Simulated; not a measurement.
# Pt4Y2, PBE: a self-consistent calculation at fixed positions

Program: an electronic-structure code (development build), plane waves with its own PAW datasets. The cell matches entry 2310882 of the Crystallography Open Database, at 1.040 times its volume per atom.

## Input

Lengths are in Å, energies in eV and positions fractional. Keys for the starting density, mixing and convergence are left out.

```yaml
crystal:
  lattice:
    - [0.0, 3.845034, 3.845034]
    - [3.845034, 0.0, 3.845034]
    - [3.845034, 3.845034, 0.0]
  atoms:
    - { symbol: Pt, position: [0.625, 0.625, 0.625] }
    - { symbol: Pt, position: [0.125, 0.625, 0.625] }
    - { symbol: Pt, position: [0.625, 0.625, 0.125] }
    - { symbol: Pt, position: [0.625, 0.125, 0.625] }
    - { symbol: "Y", position: [0.0, 0.0, 0.0] }
    - { symbol: "Y", position: [0.25, 0.25, 0.25] }
kpoints:
  mp_grid: { grid: [4, 4, 4], shift: [0.0, 0.0, 0.0] }
magnetization:
  spin_polarized: false
scf:
  occupations: { method: fermi_dirac }
  lower_state_search: "off"
hamiltonian:
  pseudopotentials: { kind: paw }
  xc: pbe
basis:
  ecutwfc: 420
```

## Result

- Free energy: -57796.0897 eV per cell, -9632.6816 eV per atom (its zero depends on the PAW datasets)
- Energy extrapolated to zero smearing: -57796.0367 eV per cell
- Valence electrons: 94
- k-points at the start of the run: 8
- Spin: not polarised

Electrons near each atom are the smooth valence density's integral over a sphere (radii in Å: Pt 1.40, Y 1.40). The spheres may overlap, only waves up to 11 Å⁻¹ are summed, and the values aren't ionic charges.

| Atom | Electrons |
|---|---|
| Pt 1 | 17.09 |
| Pt 2 | 17.09 |
| Pt 3 | 17.09 |
| Pt 4 | 17.09 |
| Y 5 | 8.86 |
| Y 6 | 8.86 |

Long-wave Fourier components of the smooth valence density, as its integral over the cell times exp(-iG·r), in electrons:

| h k l | d, Å | Re | Im |
|---|---|---|---|
| 0 0 1 | 4.440 | -12.6 | 12.6 |
| 0 1 0 | 4.440 | -12.6 | 12.6 |
| 1 0 0 | 4.440 | -12.6 | 12.6 |
| 1 1 1 | 4.440 | -12.6 | -12.6 |
| 1 2 1 | 2.719 | 9.12 | 0.00 |
| 2 1 1 | 2.719 | 9.12 | 0.00 |
| 0 1 -1 | 2.719 | 9.12 | 0.00 |
| 1 0 -1 | 2.719 | 9.12 | 0.00 |
| 1 1 2 | 2.719 | 9.12 | 0.00 |
| 1 -1 0 | 2.719 | 9.12 | 0.00 |
| 0 1 2 | 2.319 | 15.1 | 15.1 |
| 0 2 1 | 2.319 | 15.1 | 15.1 |
| 1 0 2 | 2.319 | 15.1 | 15.1 |
| 1 1 -1 | 2.319 | 15.1 | -15.1 |

This state isn't known to be the ground state.
